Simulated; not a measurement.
# I4, a composed functional: a self-consistent calculation at fixed positions

Program: an electronic-structure code (development build), plane waves with its own PAW datasets. The cell is a slab in vacuum. It was generated, and needn't be a real material.

## Input

Lengths are in Å, energies in eV and positions fractional. Keys for the starting density, mixing and convergence are left out.

```yaml
crystal:
  lattice:
    - [9.864856, 0.0, 0.0]
    - [-0.04864, -4.311591, 0.0]
    - [0.0, 0.0, 14.383236]
  atoms:
    - { symbol: I, position: [0.874631, 0.895535, 0.042957] }
    - { symbol: I, position: [0.387631, 0.869477, 0.097297] }
    - { symbol: I, position: [0.101206, 0.499875, 0.256676] }
    - { symbol: I, position: [0.589185, 0.600435, 0.172587] }
kpoints:
  mp_grid: { grid: [2, 4, 1], shift: [0.5, 0.0, 0.0] }
magnetization:
  spin_polarized: false
scf:
  occupations: { method: gaussian, width: 0.1587 }
  lower_state_search: "off"
hamiltonian:
  pseudopotentials: { kind: paw }
  xc: { exchange: slater, correlation: lda }
basis:
  ecutwfc: 420
```

## Result

- Free energy: -29420.2050 eV per cell, -7355.0513 eV per atom (its zero depends on the PAW datasets)
- Energy extrapolated to zero smearing: -29420.1253 eV per cell
- Valence electrons: 68
- k-points at the start of the run: 4
- Spin: not polarised

Electrons near each atom are the smooth valence density's integral over a sphere (radii in Å: I 1.40). The spheres may overlap, only waves up to 11 Å⁻¹ are summed, and the values aren't ionic charges.

| Atom | Electrons |
|---|---|
| I 1 | 14.90 |
| I 2 | 15.04 |
| I 3 | 14.90 |
| I 4 | 15.02 |

Long-wave Fourier components of the smooth valence density, as its integral over the cell times exp(-iG·r), in electrons:

| h k l | d, Å | Re | Im |
|---|---|---|---|
| 0 0 1 | 14.383 | 36.5 | -45.0 |
| 1 0 0 | 9.864 | -1.37 | -0.03 |
| 1 0 1 | 8.135 | -10.6 | 9.64 |
| 1 0 -1 | 8.135 | -0.85 | 3.87 |
| 0 0 2 | 7.192 | -5.50 | -33.5 |
| 1 0 2 | 5.811 | 3.79 | 26.1 |
| 1 0 -2 | 5.811 | -3.29 | -6.08 |
| 2 0 0 | 4.932 | 12.1 | 1.85 |
| 0 0 3 | 4.794 | -5.90 | -7.89 |
| 2 0 1 | 4.665 | -7.92 | 8.26 |
| 2 0 -1 | 4.665 | 16.4 | 28.8 |
| 1 0 3 | 4.312 | 26.3 | 12.7 |
| 1 0 -3 | 4.312 | 15.3 | -11.1 |
| 0 1 0 | 4.312 | -4.30 | 24.8 |

This state isn't known to be the ground state.
